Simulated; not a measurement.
# O4Ba2Ti, r2SCAN +U: a self-consistent calculation at fixed positions

Program: an electronic-structure code (development build), plane waves with its own PAW datasets. The cell is a known structure type with other elements put in, at an estimated volume. It was generated, and needn't be a real material.

## Input

Lengths are in Å, energies in eV and positions fractional. Keys for the starting density, mixing and convergence are left out.

```yaml
crystal:
  lattice:
    - [0.0, 4.18280571, 0.0]
    - [4.18280571, 0.0, 0.0]
    - [2.09140236, 2.09140236, -6.75844691]
  atoms:
    - { symbol: O, position: [0.172, 0.172, 0.656] }
    - { symbol: O, position: [0.828, 0.828, 0.344] }
    - { symbol: Ba, position: [0.3524, 0.3524, 0.2952] }
    - { symbol: Ba, position: [0.6476, 0.6476, 0.7048] }
    - { symbol: Ti, position: [0.0, 0.0, 0.0] }
    - { symbol: O, position: [0.5, 0.0, 0.0] }
    - { symbol: O, position: [0.0, 0.5, 0.0] }
kpoints:
  mp_grid: { grid: [5, 5, 3], shift: [0.0, 0.0, 0.5] }
magnetization:
  spin_polarized: true
scf:
  occupations: { method: methfessel_paxton, width: 0.203 }
hamiltonian:
  pseudopotentials: { kind: paw }
  xc: r2scan
  hubbard:
    projectors: all-electron-ortho-atomic
    sites: [{ species: Ti, l: d, u_eff: 6.42 }]
basis:
  ecutwfc: 500
```

## Result

- Free energy: -16713.3265 eV per cell, -2387.6181 eV per atom (its zero depends on the PAW datasets)
- Energy extrapolated to zero smearing: -16713.3265 eV per cell
- Valence electrons: 56
- k-points at the start of the run: 24
- Spin: collinear, with every site's spin moment under 0.01 μB

Electrons near each atom are the smooth valence density's integral over a sphere (radii in Å: O 0.95, Ba 1.40, Ti 1.40). The spheres may overlap, only waves up to 11 Å⁻¹ are summed, and the values aren't ionic charges.

| Atom | Electrons |
|---|---|
| O 1 | 5.60 |
| O 2 | 5.60 |
| Ba 3 | 7.41 |
| Ba 4 | 7.41 |
| Ti 5 | 10.65 |
| O 6 | 5.70 |
| O 7 | 5.70 |

Eigenvalues of the Hubbard occupation matrices (spin up; spin down):

- Ti 5 3d: 0.11 0.11 0.13 0.27 0.33; 0.11 0.11 0.13 0.27 0.33

Long-wave Fourier components of the smooth valence density, as the integral over the cell of the density times exp(-iG·r), in electrons:

| h k l | d, Å | Re | Im |
|---|---|---|---|
| 0 0 1 | 6.758 | 11.1 | 0.00 |
| 0 1 0 | 3.996 | 7.06 | 0.00 |
| 0 1 1 | 3.996 | 7.06 | 0.00 |
| 1 0 0 | 3.996 | 7.06 | 0.00 |
| 1 0 1 | 3.996 | 7.06 | 0.00 |
| 0 0 2 | 3.379 | 6.44 | 0.00 |
| 0 1 2 | 3.066 | 4.47 | 0.00 |
| 0 1 -1 | 3.066 | 4.47 | 0.00 |
| 1 0 2 | 3.066 | 4.47 | 0.00 |
| 1 0 -1 | 3.066 | 4.47 | 0.00 |
| 1 1 1 | 2.958 | 13.7 | 0.00 |
| 1 -1 0 | 2.958 | 13.7 | 0.00 |
| 1 1 0 | 2.710 | -8.38 | 0.00 |
| 1 1 2 | 2.710 | -8.38 | 0.00 |

This state isn't known to be the ground state.
